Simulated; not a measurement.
# TaMnO6Sr2, r2SCAN +U: a self-consistent calculation at fixed positions

Program: an electronic-structure code (development build), plane waves with its own PAW datasets. The cell is a known structure type with other elements put in, at an estimated volume. It was generated, and needn't be a real material.

## Input

Lengths are in Å, energies in eV and positions fractional. Keys for the starting density, mixing and convergence are left out.

```yaml
crystal:
  lattice:
    - [0.0, 5.66286, 0.0]
    - [5.66286, 0.0, 0.0]
    - [2.83143, 2.83143, -4.042952]
  atoms:
    - { symbol: Ta, position: [0.5, 0.5, 0.0] }
    - { symbol: Mn, position: [0.0, 0.0, 0.0], spin: 4.5 }
    - { symbol: O, position: [0.2277, 0.2861, 0.0] }
    - { symbol: O, position: [0.2861, 0.7723, 0.0] }
    - { symbol: O, position: [0.7723, 0.7139, 0.0] }
    - { symbol: O, position: [0.7139, 0.2277, 0.0] }
    - { symbol: O, position: [0.2571, 0.2571, 0.4858] }
    - { symbol: O, position: [0.7429, 0.7429, 0.5142] }
    - { symbol: Sr, position: [0.75, 0.25, 0.5] }
    - { symbol: Sr, position: [0.25, 0.75, 0.5] }
kpoints:
  mp_grid: { grid: [4, 4, 5], shift: [0.0, 0.0, 0.0] }
magnetization:
  spin_polarized: true
  magnetic_field: -67.17
scf:
  occupations: { method: fermi_dirac }
hamiltonian:
  pseudopotentials: { kind: paw }
  xc: r2scan
  hubbard:
    projectors: all-electron-ortho-atomic
    sites: [{ species: Mn, l: d, u_eff: 1.61 }]
basis:
  ecutwfc: 500
```

## Result

- Free energy: -24383.8205 eV per cell, -2438.3820 eV per atom (its zero depends on the PAW datasets)
- Energy extrapolated to zero smearing: -24383.7894 eV per cell
- Valence electrons: 84
- k-points at the start of the run: 42
- Spin: collinear
- Total spin moment of the cell: about -4.0 μB

Electrons near each atom are the smooth valence density's integral over a sphere (radii in Å: Ta 1.40, Mn 1.40, O 0.95, Sr 1.40). The spheres may overlap, only waves up to 11 Å⁻¹ are summed, and the values aren't ionic charges. The spin moments are the program's own, from other spheres that don't overlap.

| Atom | Electrons | Spin moment, μB |
|---|---|---|
| Ta 1 | 12.12 | -0.02 |
| Mn 2 | 14.46 | -3.63 |
| O 3 | 5.77 | 0.03 |
| O 4 | 5.77 | 0.03 |
| O 5 | 5.77 | 0.03 |
| O 6 | 5.77 | 0.03 |
| O 7 | 5.77 | 0.01 |
| O 8 | 5.77 | 0.01 |
| Sr 9 | 8.00 | 0.00 |
| Sr 10 | 8.00 | 0.00 |

Eigenvalues of the Hubbard occupation matrices (spin up; spin down):

- Mn 2 3d: 0.06 0.06 0.06 0.16 0.17; 0.71 0.82 0.99 0.99 1.00

Long-wave Fourier components of the smooth valence density, as its integral over the cell times exp(-iG·r), in electrons:

| h k l | d, Å | Re | Im |
|---|---|---|---|
| 0 1 0 | 4.638 | 1.74 | 0.00 |
| 0 1 1 | 4.638 | 1.74 | 0.00 |
| 1 0 0 | 4.638 | 1.74 | 0.00 |
| 1 0 1 | 4.638 | 1.74 | 0.00 |
| 0 0 1 | 4.043 | 18.4 | 0.00 |
| 1 1 1 | 4.004 | 17.6 | 0.00 |
| 1 -1 0 | 4.004 | 17.6 | 0.00 |
| 1 1 0 | 2.845 | 15.2 | 0.00 |
| 1 1 2 | 2.845 | 15.2 | 0.00 |
| 1 -1 1 | 2.845 | 15.2 | 0.00 |
| 1 -1 -1 | 2.845 | 15.2 | 0.00 |
| 0 2 1 | 2.831 | 17.0 | 0.00 |
| 2 0 1 | 2.831 | 17.0 | 0.00 |
| 0 1 2 | 2.434 | 4.38 | 0.00 |

This state isn't known to be the ground state.
